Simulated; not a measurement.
# Ni4La2Si4, a composed functional: a self-consistent calculation at fixed positions

Program: an electronic-structure code (development build), plane waves with its own PAW datasets. The cell is disordered. It was generated, and needn't be a real material.

## Input

Lengths are in Å, energies in eV and positions fractional. Keys for the starting density, mixing and convergence are left out.

```yaml
crystal:
  lattice:
    - [5.374903, 0.455503, 0.060616]
    - [-0.458294, 6.09384, 0.916478]
    - [-0.752635, -0.097638, 5.004151]
  atoms:
    - { symbol: Ni, position: [0.070259, 0.962365, 0.757355] }
    - { symbol: Ni, position: [0.310337, 0.846366, 0.40369] }
    - { symbol: Ni, position: [0.907961, 0.39095, 0.943054] }
    - { symbol: Ni, position: [0.709476, 0.527192, 0.494208] }
    - { symbol: La, position: [0.216156, 0.37928, 0.52776] }
    - { symbol: La, position: [0.50864, 0.697013, 0.951957] }
    - { symbol: Si, position: [0.319366, 0.206845, 0.073369] }
    - { symbol: Si, position: [0.019196, 0.704978, 0.113607] }
    - { symbol: Si, position: [0.726906, 0.899426, 0.46871] }
    - { symbol: Si, position: [0.969908, 0.050203, 0.183315] }
kpoints:
  mp_grid: { grid: [4, 3, 4], shift: [0.0, 0.0, 0.0] }
magnetization:
  spin_polarized: false
scf:
  occupations: { method: fermi_dirac }
  lower_state_search: "off"
hamiltonian:
  pseudopotentials: { kind: paw }
  xc: { exchange: r2scan, correlation: pbesol }
basis:
  ecutwfc: 500
```

## Result

- Free energy: -38513.5732 eV per cell, -3851.3573 eV per atom (its zero depends on the PAW datasets)
- Energy extrapolated to zero smearing: -38513.4761 eV per cell
- Valence electrons: 110
- k-points at the start of the run: 26
- Spin: not polarised

Electrons near each atom are the smooth valence density's integral over a sphere (radii in Å: Ni 1.38, La 1.40, Si 1.40). The spheres may overlap, only waves up to 11 Å⁻¹ are summed, and the values aren't ionic charges.

| Atom | Electrons |
|---|---|
| Ni 1 | 17.97 |
| Ni 2 | 18.16 |
| Ni 3 | 17.90 |
| Ni 4 | 17.73 |
| La 5 | 8.47 |
| La 6 | 8.44 |
| Si 7 | 3.63 |
| Si 8 | 4.01 |
| Si 9 | 3.74 |
| Si 10 | 4.14 |

Long-wave Fourier components of the smooth valence density, as its integral over the cell times exp(-iG·r), in electrons:

| h k l | d, Å | Re | Im |
|---|---|---|---|
| 0 1 0 | 6.117 | -7.29 | 12.9 |
| 1 0 0 | 5.340 | 16.1 | -4.13 |
| 0 0 1 | 4.962 | -11.0 | 9.81 |
| 0 1 1 | 4.152 | 5.42 | -11.0 |
| 1 1 0 | 4.086 | 15.0 | -44.8 |
| 1 -1 0 | 3.962 | -3.19 | -15.1 |
| 1 0 -1 | 3.922 | 19.3 | -10.5 |
| 0 1 -1 | 3.611 | -6.99 | -17.6 |
| 1 -1 -1 | 3.444 | -11.4 | 0.51 |
| 1 0 1 | 3.403 | 12.5 | 23.6 |
| 1 1 -1 | 3.176 | -8.29 | -2.50 |
| 1 1 1 | 3.133 | -3.98 | 11.9 |
| 0 2 0 | 3.058 | 19.3 | 28.8 |
| 1 -1 1 | 2.836 | -2.97 | 26.5 |

This state isn't known to be the ground state.
